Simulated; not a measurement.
# Ba2BiYO6, PBEsol: a self-consistent calculation at fixed positions

Program: an electronic-structure code (development build), plane waves with its own PAW datasets. The cell matches entry 2002487 of the Crystallography Open Database, at 1.033 times its volume per atom.

## Input

Lengths are in Å, energies in eV and positions fractional. Keys for the starting density, mixing and convergence are left out.

```yaml
crystal:
  lattice:
    - [0.0, 4.330508, 4.330508]
    - [4.330508, 0.0, 4.330508]
    - [4.330508, 4.330508, 0.0]
  atoms:
    - { symbol: Ba, position: [0.25, 0.25, 0.25] }
    - { symbol: Ba, position: [0.75, 0.75, 0.75] }
    - { symbol: Bi, position: [0.0, 0.0, 0.0] }
    - { symbol: "Y", position: [0.5, 0.5, 0.5] }
    - { symbol: O, position: [0.754, 0.246, 0.246] }
    - { symbol: O, position: [0.246, 0.754, 0.246] }
    - { symbol: O, position: [0.246, 0.754, 0.754] }
    - { symbol: O, position: [0.754, 0.246, 0.754] }
    - { symbol: O, position: [0.246, 0.246, 0.754] }
    - { symbol: O, position: [0.754, 0.754, 0.246] }
kpoints:
  mp_grid: { grid: [4, 4, 4], shift: [0.0, 0.0, 0.0] }
magnetization:
  spin_polarized: false
scf:
  occupations: { method: fermi_dirac }
  lower_state_search: "off"
hamiltonian:
  pseudopotentials: { kind: paw }
  xc: pbesol
basis:
  ecutwfc: 420
```

## Result

- Free energy: -31136.9590 eV per cell, -3113.6959 eV per atom (its zero depends on the PAW datasets)
- Energy extrapolated to zero smearing: -31136.9589 eV per cell
- Valence electrons: 82
- k-points at the start of the run: 8
- Spin: not polarised

Electrons near each atom are the smooth valence density's integral over a sphere (radii in Å: Ba 1.40, Bi 1.40, Y 1.40, O 0.95). The spheres may overlap, only waves up to 11 Å⁻¹ are summed, and the values aren't ionic charges.

| Atom | Electrons |
|---|---|
| Ba 1 | 7.32 |
| Ba 2 | 7.32 |
| Bi 3 | 13.09 |
| Y 4 | 9.24 |
| O 5 | 5.63 |
| O 6 | 5.63 |
| O 7 | 5.63 |
| O 8 | 5.63 |
| O 9 | 5.63 |
| O 10 | 5.63 |

Long-wave Fourier components of the smooth valence density, as its integral over the cell times exp(-iG·r), in electrons:

| h k l | d, Å | Re | Im |
|---|---|---|---|
| 0 0 1 | 5.000 | 4.15 | 0.00 |
| 0 1 0 | 5.000 | 4.15 | 0.00 |
| 1 0 0 | 5.000 | 4.15 | 0.00 |
| 1 1 1 | 5.000 | 4.15 | 0.00 |
| 0 1 1 | 4.330 | 17.1 | 0.00 |
| 1 0 1 | 4.330 | 17.1 | 0.00 |
| 1 1 0 | 4.330 | 17.1 | 0.00 |
| 0 1 -1 | 3.062 | 11.2 | 0.00 |
| 1 0 -1 | 3.062 | 11.2 | 0.00 |
| 1 1 2 | 3.062 | 11.2 | 0.00 |
| 1 2 1 | 3.062 | 11.2 | 0.00 |
| 1 -1 0 | 3.062 | 11.2 | 0.00 |
| 2 1 1 | 3.062 | 11.2 | 0.00 |
| 0 2 1 | 2.611 | 2.00 | 0.00 |

This state isn't known to be the ground state.
